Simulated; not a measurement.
# O6Rb2Na4B2, r2SCAN: a self-consistent calculation at fixed positions

Program: an electronic-structure code (development build), plane waves with its own PAW datasets. The cell is strained, with displaced atoms. It was generated, and needn't be a real material.

## Input

Lengths are in Å, energies in eV and positions fractional. Keys for the starting density, mixing and convergence are left out.

```yaml
crystal:
  lattice:
    - [6.201458, 0.03468, 0.042752]
    - [0.032119, 5.616595, -0.099457]
    - [0.038681, -0.097163, 5.647693]
  atoms:
    - { symbol: O, position: [0.247064, 0.961518, 0.661304] }
    - { symbol: O, position: [0.247745, 0.537216, 0.64806] }
    - { symbol: O, position: [0.754814, 0.038786, 0.34647] }
    - { symbol: O, position: [0.746268, 0.460131, 0.34835] }
    - { symbol: Rb, position: [0.752494, 0.75386, 0.896821] }
    - { symbol: Rb, position: [0.251004, 0.249798, 0.106301] }
    - { symbol: O, position: [0.246529, 0.751572, 0.039005] }
    - { symbol: O, position: [0.750387, 0.251761, 0.962363] }
    - { symbol: Na, position: [0.482149, 0.751013, 0.367423] }
    - { symbol: Na, position: [0.021515, 0.757848, 0.370611] }
    - { symbol: Na, position: [0.981702, 0.254979, 0.628967] }
    - { symbol: Na, position: [0.513185, 0.256318, 0.635569] }
    - { symbol: B, position: [0.247114, 0.756085, 0.781483] }
    - { symbol: B, position: [0.757227, 0.253842, 0.207109] }
kpoints:
  mp_grid: { grid: [3, 3, 3], shift: [0.0, 0.0, 0.5] }
magnetization:
  spin_polarized: false
scf:
  occupations: { method: fermi_dirac, width: 0.0337 }
  lower_state_search: "off"
hamiltonian:
  pseudopotentials: { kind: paw }
  xc: r2scan
basis:
  ecutwfc: 500
```

## Result

- Free energy: -16249.1199 eV per cell, -1160.6514 eV per atom (its zero depends on the PAW datasets)
- Energy extrapolated to zero smearing: -16249.1199 eV per cell
- Valence electrons: 96
- k-points at the start of the run: 14
- Spin: not polarised

Electrons near each atom are the smooth valence density's integral over a sphere (radii in Å: O 0.95, Rb 1.40, Na 1.40, B 1.15). The spheres may overlap, only waves up to 11 Å⁻¹ are summed, and the values aren't ionic charges.

| Atom | Electrons |
|---|---|
| O 1 | 5.89 |
| O 2 | 5.84 |
| O 3 | 5.80 |
| O 4 | 5.87 |
| Rb 5 | 7.49 |
| Rb 6 | 7.49 |
| O 7 | 5.80 |
| O 8 | 5.86 |
| Na 9 | 8.43 |
| Na 10 | 8.45 |
| Na 11 | 8.44 |
| Na 12 | 8.43 |
| B 13 | 5.00 |
| B 14 | 5.00 |

Long-wave Fourier components of the smooth valence density, as its integral over the cell times exp(-iG·r), in electrons:

| h k l | d, Å | Re | Im |
|---|---|---|---|
| 1 0 0 | 6.201 | 0.55 | -0.39 |
| 0 0 1 | 5.645 | -11.6 | 0.01 |
| 0 1 0 | 5.614 | 0.06 | -0.09 |
| 1 0 1 | 4.204 | 8.82 | 0.33 |
| 1 1 0 | 4.186 | 11.9 | 0.07 |
| 1 0 -1 | 4.145 | -9.25 | 0.29 |
| 1 -1 0 | 4.138 | -10.5 | -0.36 |
| 0 1 -1 | 4.052 | -9.52 | 0.31 |
| 0 1 1 | 3.913 | 10.8 | -0.40 |
| 1 -1 1 | 3.395 | 2.45 | -0.65 |
| 1 1 -1 | 3.389 | -2.36 | 0.59 |
| 1 1 1 | 3.336 | -2.75 | -0.60 |
| 1 -1 -1 | 3.283 | 1.06 | -0.41 |
| 2 0 0 | 3.100 | -13.1 | -0.04 |

This state isn't known to be the ground state.
